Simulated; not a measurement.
# Pt6Lu2, PBEsol: a self-consistent calculation at fixed positions

Program: an electronic-structure code (development build), plane waves with its own PAW datasets. The cell is strained, with displaced atoms. It was generated, and needn't be a real material.

## Input

Lengths are in Å, energies in eV and positions fractional. Keys for the starting density, mixing and convergence are left out.

```yaml
crystal:
  lattice:
    - [7.949132, -0.011307, 0.025168]
    - [-0.005653, 4.105444, 0.055545]
    - [0.012584, 0.055545, 4.040046]
  atoms:
    - { symbol: Pt, position: [0.000446, 0.518151, 0.4951] }
    - { symbol: Pt, position: [0.501019, 0.495208, 0.524107] }
    - { symbol: Pt, position: [0.250847, 0.025149, 0.507317] }
    - { symbol: Pt, position: [0.748979, 0.974865, 0.483604] }
    - { symbol: Pt, position: [0.24632, 0.520631, 0.988338] }
    - { symbol: Pt, position: [0.751092, 0.496605, 0.99419] }
    - { symbol: Lu, position: [0.999211, 0.012169, 0.001131] }
    - { symbol: Lu, position: [0.506639, 0.986028, 0.996472] }
kpoints:
  mp_grid: { grid: [3, 5, 5], shift: [0.0, 0.5, 0.5] }
magnetization:
  spin_polarized: false
scf:
  occupations: { method: cold, width: 0.1349 }
  lower_state_search: "off"
hamiltonian:
  pseudopotentials: { kind: paw }
  xc: pbesol
basis:
  ecutwfc: 420
```

## Result

- Free energy: -103533.8952 eV per cell, -12941.7369 eV per atom (its zero depends on the PAW datasets)
- Energy extrapolated to zero smearing: -103533.8936 eV per cell
- Valence electrons: 158
- k-points at the start of the run: 38
- Spin: not polarised

Electrons near each atom are the smooth valence density's integral over a sphere (radii in Å: Pt 1.40, Lu 1.40). The spheres may overlap, only waves up to 11 Å⁻¹ are summed, and the values aren't ionic charges.

| Atom | Electrons |
|---|---|
| Pt 1 | 17.07 |
| Pt 2 | 17.07 |
| Pt 3 | 17.05 |
| Pt 4 | 17.10 |
| Pt 5 | 17.05 |
| Pt 6 | 17.09 |
| Lu 7 | 23.23 |
| Lu 8 | 23.23 |

Long-wave Fourier components of the smooth valence density, as its integral over the cell times exp(-iG·r), in electrons:

| h k l | d, Å | Re | Im |
|---|---|---|---|
| 1 0 0 | 7.949 | 0.32 | 1.15 |
| 0 1 0 | 4.104 | 12.6 | 2.84 |
| 0 0 1 | 4.039 | 13.1 | 2.63 |
| 2 0 0 | 3.974 | 12.8 | -2.17 |
| 1 -1 0 | 3.651 | 1.70 | 2.01 |
| 1 1 0 | 3.643 | -2.52 | -0.53 |
| 1 0 1 | 3.610 | 2.72 | -1.91 |
| 1 0 -1 | 3.591 | -1.89 | 3.74 |
| 0 1 1 | 2.919 | 13.1 | -2.31 |
| 2 -1 0 | 2.859 | 12.6 | -0.68 |
| 2 1 0 | 2.851 | 13.0 | -0.79 |
| 2 0 1 | 2.842 | 12.8 | -0.40 |
| 0 1 -1 | 2.840 | 12.7 | 3.14 |
| 2 0 -1 | 2.824 | 12.7 | -2.30 |

This state isn't known to be the ground state.
